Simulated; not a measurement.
# Eu3Cd2ReAu3, PBE: a self-consistent calculation at fixed positions

Program: an electronic-structure code (development build), plane waves with its own PAW datasets. The cell is a crystal's, with a point defect. It was generated, and needn't be a real material.

## Input

Lengths are in Å, energies in eV and positions fractional. Keys for the starting density, mixing and convergence are left out.

```yaml
crystal:
  lattice:
    - [0.002723, 4.686374, 0.000507]
    - [8.134778, -2.338197, -0.11383]
    - [2.740999, 0.000885, -6.696025]
  atoms:
    - { symbol: Eu, position: [0.140675, 0.287527, 0.410001] }
    - { symbol: Eu, position: [0.841429, 0.71526, 0.582912] }
    - { symbol: Eu, position: [0.007066, 0.00341, 0.996011] }
    - { symbol: Cd, position: [0.349951, 0.666675, 0.964478] }
    - { symbol: Cd, position: [0.659306, 0.344789, 0.016384] }
    - { symbol: Re, position: [0.19352, 0.401424, 0.803435] }
    - { symbol: Au, position: [0.807436, 0.577476, 0.201065] }
    - { symbol: Au, position: [0.502997, 0.990951, 0.688353] }
    - { symbol: Au, position: [0.495463, 0.011149, 0.309268] }
kpoints:
  mp_grid: { grid: [4, 3, 3], shift: [0.0, 0.0, 0.5] }
magnetization:
  spin_polarized: false
scf:
  occupations: { method: fermi_dirac }
  lower_state_search: "off"
hamiltonian:
  pseudopotentials: { kind: paw }
  xc: pbe
basis:
  ecutwfc: 420
```

## Result

- Free energy: -93104.4839 eV per cell, -10344.9427 eV per atom (its zero depends on the PAW datasets)
- Energy extrapolated to zero smearing: -93103.1144 eV per cell
- Valence electrons: 163
- k-points at the start of the run: 19
- Spin: not polarised

Electrons near each atom are the smooth valence density's integral over a sphere (radii in Å: Eu 1.40, Cd 1.40, Re 1.40, Au 1.40). The spheres may overlap, only waves up to 11 Å⁻¹ are summed, and the values aren't ionic charges.

| Atom | Electrons |
|---|---|
| Eu 1 | 14.62 |
| Eu 2 | 14.62 |
| Eu 3 | 14.68 |
| Cd 4 | 18.85 |
| Cd 5 | 18.91 |
| Re 6 | 13.37 |
| Au 7 | 17.84 |
| Au 8 | 17.84 |
| Au 9 | 17.83 |

Long-wave Fourier components of the smooth valence density, as its integral over the cell times exp(-iG·r), in electrons:

| h k l | d, Å | Re | Im |
|---|---|---|---|
| 0 1 0 | 7.487 | -3.03 | 0.48 |
| 0 0 1 | 6.657 | 22.3 | -1.93 |
| 0 1 1 | 6.365 | -26.2 | 3.46 |
| 1 0 0 | 4.474 | -12.2 | 4.20 |
| 1 -1 0 | 4.471 | -9.48 | -3.73 |
| 0 1 -1 | 4.221 | -11.8 | -3.87 |
| 0 2 1 | 4.000 | -4.61 | -4.67 |
| 1 0 1 | 3.932 | 11.5 | -2.81 |
| 1 -1 -1 | 3.931 | 18.9 | -2.88 |
| 0 2 0 | 3.743 | 16.0 | -1.51 |
| 0 1 2 | 3.612 | 9.46 | -0.05 |
| 1 0 -1 | 3.527 | -18.7 | 3.08 |
| 1 -1 1 | 3.525 | -21.1 | -1.33 |
| 1 1 1 | 3.439 | 44.1 | 1.51 |

This state isn't known to be the ground state.
